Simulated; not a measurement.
# Au4Si2, a composed functional: a self-consistent calculation at fixed positions

Program: an electronic-structure code (development build), plane waves with its own PAW datasets. The cell is a known structure type with other elements put in, at an estimated volume. It was generated, and needn't be a real material.

## Input

Lengths are in Å, energies in eV and positions fractional. Keys for the starting density, mixing and convergence are left out.

```yaml
crystal:
  lattice:
    - [5.44792, 0.0, 0.0]
    - [0.0, 5.953372, 0.0]
    - [0.0, 0.0, 3.610736]
  atoms:
    - { symbol: Au, position: [0.25, 0.34489, 0.0] }
    - { symbol: Au, position: [0.75, 0.65511, 0.0] }
    - { symbol: Au, position: [0.75, 0.15511, 0.5] }
    - { symbol: Au, position: [0.25, 0.84489, 0.5] }
    - { symbol: Si, position: [0.0, 0.0, 0.0] }
    - { symbol: Si, position: [0.5, 0.5, 0.5] }
kpoints:
  mp_grid: { grid: [4, 3, 5], shift: [0.0, 0.0, 0.0] }
magnetization:
  spin_polarized: false
scf:
  occupations: { method: fermi_dirac }
  lower_state_search: "off"
hamiltonian:
  pseudopotentials: { kind: paw }
  xc: { exchange: r2scan, correlation: pbe }
basis:
  ecutwfc: 500
```

## Result

- Free energy: -53922.9976 eV per cell, -8987.1663 eV per atom (its zero depends on the PAW datasets)
- Energy extrapolated to zero smearing: -53922.9439 eV per cell
- Valence electrons: 84
- k-points at the start of the run: 18
- Spin: not polarised

Electrons near each atom are the smooth valence density's integral over a sphere (radii in Å: Au 1.40, Si 1.40). The spheres may overlap, only waves up to 11 Å⁻¹ are summed, and the values aren't ionic charges.

| Atom | Electrons |
|---|---|
| Au 1 | 17.94 |
| Au 2 | 17.94 |
| Au 3 | 17.94 |
| Au 4 | 17.94 |
| Si 5 | 3.81 |
| Si 6 | 3.81 |

Long-wave Fourier components of the smooth valence density, as its integral over the cell times exp(-iG·r), in electrons:

| h k l | d, Å | Re | Im |
|---|---|---|---|
| 1 1 0 | 4.019 | 3.77 | 0.00 |
| 1 -1 0 | 4.019 | 3.77 | 0.00 |
| 0 1 1 | 3.087 | -24.7 | 0.00 |
| 0 1 -1 | 3.087 | -24.7 | 0.00 |
| 1 0 1 | 3.010 | 2.00 | 0.00 |
| 1 0 -1 | 3.010 | 2.00 | 0.00 |
| 0 2 0 | 2.977 | -15.2 | 0.00 |
| 2 0 0 | 2.724 | -41.2 | 0.00 |
| 1 1 1 | 2.686 | -34.9 | 0.00 |
| 1 1 -1 | 2.686 | -34.9 | 0.00 |
| 1 -1 1 | 2.686 | 34.9 | 0.00 |
| 1 -1 -1 | 2.686 | 34.9 | 0.00 |
| 1 2 0 | 2.612 | 37.9 | 0.00 |
| 1 -2 0 | 2.612 | -37.9 | 0.00 |

This state isn't known to be the ground state.
